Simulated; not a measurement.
# Ir4Mn12N4, a composed functional +U: a self-consistent calculation at fixed positions

Program: an electronic-structure code (development build), plane waves with its own PAW datasets. The cell is strained, with displaced atoms. It was generated, and needn't be a real material.

## Input

Lengths are in Å, energies in eV and positions fractional. Keys for the starting density, mixing and convergence are left out.

```yaml
crystal:
  lattice:
    - [3.809259, 0.009994, -3.787322]
    - [-0.006894, 7.580423, -0.026883]
    - [3.811472, -0.016889, 3.789535]
  atoms:
    - { symbol: Ir, position: [0.000518, 0.989122, 0.02712], spin: 1.0 }
    - { symbol: Ir, position: [0.988375, 0.499368, 0.021773], spin: -1.0 }
    - { symbol: Ir, position: [0.525831, 0.997857, 0.507313], spin: 1.0 }
    - { symbol: Ir, position: [0.500022, 0.501135, 0.49849], spin: -1.0 }
    - { symbol: Mn, position: [0.251766, 0.252122, 0.731395], spin: 4.5 }
    - { symbol: Mn, position: [0.253562, 0.781579, 0.748879], spin: -4.5 }
    - { symbol: Mn, position: [0.750228, 0.25393, 0.248511], spin: 4.5 }
    - { symbol: Mn, position: [0.742393, 0.740679, 0.281702], spin: -4.5 }
    - { symbol: Mn, position: [0.985605, 0.996827, 0.483132], spin: 4.5 }
    - { symbol: Mn, position: [0.999634, 0.504309, 0.50766], spin: -4.5 }
    - { symbol: Mn, position: [0.518778, 0.004432, 0.028034], spin: 4.5 }
    - { symbol: Mn, position: [0.518801, 0.503905, 0.017952], spin: -4.5 }
    - { symbol: Mn, position: [0.228099, 0.231623, 0.256563], spin: 4.5 }
    - { symbol: Mn, position: [0.259879, 0.748194, 0.248689], spin: -4.5 }
    - { symbol: Mn, position: [0.749666, 0.24788, 0.758157], spin: 4.5 }
    - { symbol: Mn, position: [0.748927, 0.733738, 0.756473], spin: -4.5 }
    - { symbol: "N", position: [0.001927, 0.256993, 0.483365] }
    - { symbol: "N", position: [0.966873, 0.752173, 0.511369] }
    - { symbol: "N", position: [0.516203, 0.256352, 0.009512] }
    - { symbol: "N", position: [0.493976, 0.757964, 0.00767] }
kpoints:
  mp_grid: { grid: [4, 3, 4], shift: [0.5, 0.0, 0.0] }
magnetization:
  spin_polarized: true
scf:
  occupations: { method: gaussian, width: 0.1564 }
hamiltonian:
  pseudopotentials: { kind: paw }
  xc: { exchange: r2scan, correlation: pbesol }
  hubbard:
    projectors: all-electron-ortho-atomic
    sites: [{ species: Mn, l: d, u_eff: 3.2 }]
basis:
  ecutwfc: 500
```

## Result

- Free energy: -96272.9648 eV per cell, -4813.6482 eV per atom (its zero depends on the PAW datasets)
- Energy extrapolated to zero smearing: -96272.9322 eV per cell
- Valence electrons: 268
- k-points at the start of the run: 24
- Spin: collinear

Electrons near each atom are the smooth valence density's integral over a sphere (radii in Å: Ir 1.40, Mn 1.40, N 1.02). The spheres may overlap, only waves up to 11 Å⁻¹ are summed, and the values aren't ionic charges. The spin moments are the program's own, from other spheres that don't overlap.

| Atom | Electrons | Spin moment, μB |
|---|---|---|
| Ir 1 | 16.41 | 0.27 |
| Ir 2 | 16.35 | -0.20 |
| Ir 3 | 16.43 | 0.19 |
| Ir 4 | 16.38 | -0.25 |
| Mn 5 | 14.93 | 3.47 |
| Mn 6 | 15.04 | -3.44 |
| Mn 7 | 15.65 | 3.13 |
| Mn 8 | 15.69 | -3.03 |
| Mn 9 | 15.36 | 3.25 |
| Mn 10 | 15.30 | -3.25 |
| Mn 11 | 15.28 | 3.28 |
| Mn 12 | 15.25 | -3.30 |
| Mn 13 | 15.48 | 3.09 |
| Mn 14 | 15.25 | -3.24 |
| Mn 15 | 15.20 | 3.31 |
| Mn 16 | 15.54 | -3.12 |
| N 17 | 5.58 | -0.12 |
| N 18 | 5.60 | 0.13 |
| N 19 | 5.47 | -0.11 |
| N 20 | 5.48 | 0.12 |

Long-wave Fourier components of the smooth valence density, as its integral over the cell times exp(-iG·r), in electrons:

| h k l | d, Å | Re | Im |
|---|---|---|---|
| 0 1 0 | 7.580 | 1.49 | 1.68 |
| 0 0 1 | 5.375 | -3.83 | -8.93 |
| 1 0 0 | 5.372 | 0.04 | 8.96 |
| 0 1 -1 | 4.397 | 0.70 | 0.66 |
| 1 1 0 | 4.391 | -0.20 | -5.66 |
| 1 -1 0 | 4.375 | 0.51 | -1.33 |
| 0 1 1 | 4.371 | -0.57 | -2.26 |
| 1 0 1 | 3.810 | -13.1 | -1.35 |
| 0 2 0 | 3.790 | -12.4 | 0.06 |
| 1 0 -1 | 3.788 | -13.8 | 2.77 |
| 1 -1 1 | 3.407 | -1.60 | -5.92 |
| 1 1 1 | 3.402 | 3.58 | -5.78 |
| 1 1 -1 | 3.398 | 7.72 | -0.08 |
| 1 -1 -1 | 3.379 | -9.53 | -2.55 |

This state isn't known to be the ground state.
